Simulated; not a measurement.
# Si2Co2Lu, r2SCAN with spin-orbit coupling: a self-consistent calculation at fixed positions

Program: an electronic-structure code (development build), plane waves with its own PAW datasets. The cell is a known structure type with other elements put in, then strained and with its atoms displaced. It was generated, and needn't be a real material.

## Input

Lengths are in Å, energies in eV and positions fractional. Keys for the starting density, mixing and convergence are left out.

```yaml
crystal:
  lattice:
    - [-0.036768, 4.007269, 0.010668]
    - [3.960479, -0.036768, -0.039561]
    - [2.009952, 1.972281, -4.889011]
  atoms:
    - { symbol: Si, position: [0.464725, 0.39602, 0.208945] }
    - { symbol: Si, position: [0.625013, 0.583307, 0.781903] }
    - { symbol: Co, position: [0.738609, 0.238056, 0.468496] }
    - { symbol: Co, position: [0.197003, 0.769412, 0.505923] }
    - { symbol: Lu, position: [0.944802, 0.982719, 0.975856] }
kpoints:
  mp_grid: { grid: [5, 5, 4], shift: [0.5, 0.5, 0.0] }
magnetization:
  noncollinear: true
  spin_orbit: true
scf:
  occupations: { method: cold, width: 0.2908 }
hamiltonian:
  pseudopotentials: { kind: paw_fr }
  xc: r2scan
basis:
  ecutwfc: 500
```

## Result

- Free energy: -26257.8511 eV per cell, -5251.5702 eV per atom (its zero depends on the PAW datasets)
- Energy extrapolated to zero smearing: -26257.8712 eV per cell
- Valence electrons: 67
- k-points at the start of the run: 51
- Spin: spinor wavefunctions, with every site's spin moment under 0.01 μB

Electrons near each atom are the smooth valence density's integral over a sphere (radii in Å: Si 1.40, Co 1.39, Lu 1.40). The spheres may overlap, only waves up to 11 Å⁻¹ are summed, and the values aren't ionic charges.

| Atom | Electrons |
|---|---|
| Si 1 | 4.17 |
| Si 2 | 3.94 |
| Co 3 | 16.87 |
| Co 4 | 16.76 |
| Lu 5 | 22.95 |

Long-wave Fourier components of the smooth valence density, as its integral over the cell times exp(-iG·r), in electrons:

| h k l | d, Å | Re | Im |
|---|---|---|---|
| 0 0 1 | 4.874 | -7.76 | 0.82 |
| 1 0 0 | 3.712 | 18.6 | 8.21 |
| 1 0 1 | 3.699 | 14.2 | 9.72 |
| 0 1 1 | 3.694 | 9.91 | 4.37 |
| 0 1 0 | 3.643 | 18.7 | 1.82 |
| 1 -1 0 | 2.842 | -5.41 | -2.17 |
| 1 1 1 | 2.791 | -8.28 | 2.76 |
| 0 1 2 | 2.536 | 22.1 | 7.26 |
| 1 0 -1 | 2.530 | 9.65 | 2.18 |
| 1 0 2 | 2.518 | 10.4 | 8.23 |
| 0 1 -1 | 2.488 | 15.9 | -0.68 |
| 1 -1 -1 | 2.475 | 36.3 | 4.30 |
| 0 0 2 | 2.437 | 34.7 | 7.87 |
| 1 -1 1 | 2.437 | 35.0 | 12.3 |

A later search on this cell and these settings reached a state 24 meV per atom lower, so the state above isn't the ground state.
